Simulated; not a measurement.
# Y2Pt4, a composed functional: a self-consistent calculation at fixed positions

Program: an electronic-structure code (development build), plane waves with its own PAW datasets. The cell matches entry 2310882 of the Crystallography Open Database, at 0.980 times its volume per atom.

## Input

Lengths are in Å, energies in eV and positions fractional. Keys for the starting density, mixing and convergence are left out.

```yaml
crystal:
  lattice:
    - [0.0, 3.769175, 3.769175]
    - [3.769175, 0.0, 3.769175]
    - [3.769175, 3.769175, 0.0]
  atoms:
    - { symbol: "Y", position: [0.0, 0.0, 0.0] }
    - { symbol: "Y", position: [0.25, 0.25, 0.25] }
    - { symbol: Pt, position: [0.625, 0.625, 0.625] }
    - { symbol: Pt, position: [0.125, 0.625, 0.625] }
    - { symbol: Pt, position: [0.625, 0.625, 0.125] }
    - { symbol: Pt, position: [0.625, 0.125, 0.625] }
kpoints:
  mp_grid: { grid: [3, 3, 3], shift: [0, 0, 0] }
magnetization:
  spin_polarized: false
scf:
  occupations: { method: cold, width: 0.0902 }
hamiltonian:
  pseudopotentials: { kind: paw }
  xc: { preset: r2scan0, exx: 0.137 }
basis:
  ecutwfc: 500
```

## Result

The hybrid ran on the mesh above. Its free energy and density were then corrected to a 4×4×4 mesh, by adding the change that an r2SCAN run showed between the two meshes.

- Free energy: -57865.5390 eV per cell, -9644.2565 eV per atom (its zero depends on the PAW datasets)
- Valence electrons: 94
- k-points at the start of the run: 4
- Spin: not polarised

Electrons near each atom are the smooth valence density's integral over a sphere (radii in Å: Y 1.40, Pt 1.40). The spheres may overlap, only waves up to 11 Å⁻¹ are summed, and the values aren't ionic charges.

| Atom | Electrons |
|---|---|
| Y 1 | 8.87 |
| Y 2 | 8.87 |
| Pt 3 | 17.27 |
| Pt 4 | 17.27 |
| Pt 5 | 17.27 |
| Pt 6 | 17.27 |

Long-wave Fourier components of the smooth valence density, as its integral over the cell times exp(-iG·r), in electrons:

| h k l | d, Å | Re | Im |
|---|---|---|---|
| 1 1 1 | 4.352 | -12.6 | -12.6 |
| 0 0 1 | 4.352 | -12.6 | 12.6 |
| 0 1 0 | 4.352 | -12.6 | 12.6 |
| 1 0 0 | 4.352 | -12.6 | 12.6 |
| 1 2 1 | 2.665 | 8.84 | 0.00 |
| 2 1 1 | 2.665 | 8.84 | 0.00 |
| 0 1 -1 | 2.665 | 8.84 | 0.00 |
| 1 0 -1 | 2.665 | 8.84 | 0.00 |
| 1 1 2 | 2.665 | 8.84 | 0.00 |
| 1 -1 0 | 2.665 | 8.84 | 0.00 |
| 0 1 2 | 2.273 | 14.7 | 14.7 |
| 0 2 1 | 2.273 | 14.7 | 14.7 |
| 1 0 2 | 2.273 | 14.7 | 14.7 |
| 1 2 2 | 2.273 | 14.7 | -14.7 |

This state isn't known to be the ground state.
